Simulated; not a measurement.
# Hf2Si2, PBE: a self-consistent calculation at fixed positions

Program: an electronic-structure code (development build), plane waves with its own PAW datasets. The cell is a known structure type with other elements put in, then strained and with its atoms displaced. It was generated, and needn't be a real material.

## Input

Lengths are in Å, energies in eV and positions fractional. Keys for the starting density, mixing and convergence are left out.

```yaml
crystal:
  lattice:
    - [4.024433, 0.006038, -0.01142]
    - [2.004759, -4.959305, -0.007704]
    - [0.010303, -0.001457, -3.635975]
  atoms:
    - { symbol: Hf, position: [0.110036, 0.717001, 0.761372] }
    - { symbol: Hf, position: [0.846488, 0.27207, 0.242913] }
    - { symbol: Si, position: [0.428182, 0.142346, 0.762181] }
    - { symbol: Si, position: [0.557311, 0.861168, 0.240086] }
kpoints:
  mp_grid: { grid: [5, 4, 5], shift: [0.5, 0.5, 0.5] }
magnetization:
  spin_polarized: false
scf:
  occupations: { method: fermi_dirac }
  lower_state_search: "off"
hamiltonian:
  pseudopotentials: { kind: paw }
  xc: pbe
basis:
  ecutwfc: 420
```

## Result

- Free energy: -32716.9754 eV per cell, -8179.2438 eV per atom (its zero depends on the PAW datasets)
- Energy extrapolated to zero smearing: -32716.9521 eV per cell
- Valence electrons: 60
- k-points at the start of the run: 50
- Spin: not polarised

Electrons near each atom are the smooth valence density's integral over a sphere (radii in Å: Hf 1.40, Si 1.40). The spheres may overlap, only waves up to 11 Å⁻¹ are summed, and the values aren't ionic charges.

| Atom | Electrons |
|---|---|
| Hf 1 | 23.96 |
| Hf 2 | 23.98 |
| Si 3 | 3.84 |
| Si 4 | 3.83 |

Long-wave Fourier components of the smooth valence density, as its integral over the cell times exp(-iG·r), in electrons:

| h k l | d, Å | Re | Im |
|---|---|---|---|
| 0 1 0 | 4.962 | -4.36 | -0.30 |
| 1 0 0 | 3.733 | 23.1 | 3.50 |
| 1 1 0 | 3.725 | 20.5 | 3.99 |
| 0 0 1 | 3.636 | 2.53 | -0.03 |
| 0 1 1 | 2.934 | -32.2 | -0.75 |
| 0 1 -1 | 2.932 | 31.7 | 1.60 |
| 1 0 1 | 2.611 | 24.5 | 2.99 |
| 1 1 1 | 2.609 | -24.1 | -3.72 |
| 1 0 -1 | 2.598 | -22.0 | -3.26 |
| 1 1 -1 | 2.595 | 25.8 | 4.74 |
| 1 -1 0 | 2.559 | -26.1 | -2.66 |
| 1 2 0 | 2.552 | -26.9 | -5.56 |
| 0 2 0 | 2.481 | -28.3 | -1.93 |
| 1 -1 1 | 2.096 | 12.7 | 1.13 |

This state isn't known to be the ground state.
